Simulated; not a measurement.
# LuPb2, PBE: a self-consistent calculation at fixed positions

Program: an electronic-structure code (development build), plane waves with its own PAW datasets. The cell matches entry 1522501 of the Crystallography Open Database, at 1.013 times its volume per atom.

## Input

Lengths are in Å, energies in eV and positions fractional. Keys for the starting density, mixing and convergence are left out.

```yaml
crystal:
  lattice:
    - [0.0, 3.721967, 0.0]
    - [3.721967, 0.0, 0.0]
    - [1.860983, 1.860983, -6.588085]
  atoms:
    - { symbol: Lu, position: [0.0, 0.0, 0.0] }
    - { symbol: Pb, position: [0.333, 0.333, 0.334] }
    - { symbol: Pb, position: [0.667, 0.667, 0.666] }
kpoints:
  mp_grid: { grid: [5, 5, 3], shift: [0.0, 0.0, 0.5] }
magnetization:
  spin_polarized: false
scf:
  occupations: { method: fermi_dirac }
  lower_state_search: "off"
hamiltonian:
  pseudopotentials: { kind: paw }
  xc: pbe
basis:
  ecutwfc: 420
```

## Result

- Free energy: -38545.5408 eV per cell, -12848.5136 eV per atom (its zero depends on the PAW datasets)
- Energy extrapolated to zero smearing: -38545.5024 eV per cell
- Valence electrons: 53
- k-points at the start of the run: 24
- Spin: not polarised

Electrons near each atom are the smooth valence density's integral over a sphere (radii in Å: Lu 1.40, Pb 1.40). The spheres may overlap, only waves up to 11 Å⁻¹ are summed, and the values aren't ionic charges.

| Atom | Electrons |
|---|---|
| Lu 1 | 22.72 |
| Pb 2 | 11.99 |
| Pb 3 | 11.99 |

Long-wave Fourier components of the smooth valence density, as its integral over the cell times exp(-iG·r), in electrons:

| h k l | d, Å | Re | Im |
|---|---|---|---|
| 0 0 1 | 6.588 | 10.5 | 0.00 |
| 0 1 0 | 3.582 | 9.93 | 0.00 |
| 1 0 0 | 3.582 | 9.93 | 0.00 |
| 0 1 1 | 3.582 | 9.93 | 0.00 |
| 1 0 1 | 3.582 | 9.93 | 0.00 |
| 0 0 2 | 3.294 | 9.99 | 0.00 |
| 0 1 2 | 2.840 | 30.6 | 0.00 |
| 0 1 -1 | 2.840 | 30.6 | 0.00 |
| 1 0 2 | 2.840 | 30.6 | 0.00 |
| 1 0 -1 | 2.840 | 30.6 | 0.00 |
| 1 -1 0 | 2.632 | 28.5 | 0.00 |
| 1 1 1 | 2.632 | 28.5 | 0.00 |
| 1 -1 1 | 2.444 | 9.07 | 0.00 |
| 1 -1 -1 | 2.444 | 9.07 | 0.00 |

This state isn't known to be the ground state.
